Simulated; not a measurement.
# PrCd2Sb2, PBE: a self-consistent calculation at fixed positions

Program: an electronic-structure code (development build), plane waves with its own PAW datasets. The cell is a known structure type with other elements put in, at an estimated volume. It was generated, and needn't be a real material.

## Input

Lengths are in Å, energies in eV and positions fractional. Keys for the starting density, mixing and convergence are left out.

```yaml
crystal:
  lattice:
    - [2.383482, 4.128309, 0.0]
    - [-2.383482, 4.128309, 0.0]
    - [0.0, 0.0, 7.918284]
  atoms:
    - { symbol: Pr, position: [0.0, 0.0, 0.0] }
    - { symbol: Cd, position: [0.3333, 0.3334, 0.6308] }
    - { symbol: Cd, position: [0.6667, 0.6666, 0.3692] }
    - { symbol: Sb, position: [0.3333, 0.3334, 0.2508] }
    - { symbol: Sb, position: [0.6667, 0.6666, 0.7492] }
kpoints:
  mp_grid: { grid: [4, 4, 3], shift: [0.0, 0.0, 0.0] }
magnetization:
  spin_polarized: false
scf:
  occupations: { method: methfessel_paxton, width: 0.2485 }
  lower_state_search: "off"
hamiltonian:
  pseudopotentials: { kind: paw }
  xc: pbe
basis:
  ecutwfc: 420
```

## Result

- Free energy: -36413.4224 eV per cell, -7282.6845 eV per atom (its zero depends on the PAW datasets)
- Energy extrapolated to zero smearing: -36413.3986 eV per cell
- Valence electrons: 83
- k-points at the start of the run: 17
- Spin: not polarised

Electrons near each atom are the smooth valence density's integral over a sphere (radii in Å: Pr 1.40, Cd 1.40, Sb 1.40). The spheres may overlap, only waves up to 11 Å⁻¹ are summed, and the values aren't ionic charges.

| Atom | Electrons |
|---|---|
| Pr 1 | 10.34 |
| Cd 2 | 18.69 |
| Cd 3 | 18.69 |
| Sb 4 | 13.17 |
| Sb 5 | 13.17 |

Long-wave Fourier components of the smooth valence density, as its integral over the cell times exp(-iG·r), in electrons:

| h k l | d, Å | Re | Im |
|---|---|---|---|
| 0 0 1 | 7.918 | -14.4 | 0.00 |
| 0 1 0 | 4.128 | -19.1 | 0.00 |
| 1 0 0 | 4.128 | -19.1 | 0.00 |
| 1 1 0 | 4.128 | -19.1 | 0.00 |
| 0 0 2 | 3.959 | -16.3 | 0.00 |
| 0 1 1 | 3.661 | 18.7 | 0.00 |
| 0 1 -1 | 3.661 | 16.1 | 0.00 |
| 1 0 1 | 3.661 | 18.7 | 0.00 |
| 1 0 -1 | 3.661 | 16.1 | 0.00 |
| 1 1 1 | 3.661 | 16.1 | 0.00 |
| 1 1 -1 | 3.661 | 18.7 | 0.00 |
| 0 1 2 | 2.857 | -7.57 | 0.00 |
| 0 1 -2 | 2.857 | 37.0 | 0.00 |
| 1 0 2 | 2.857 | -7.58 | 0.00 |

This state isn't known to be the ground state.
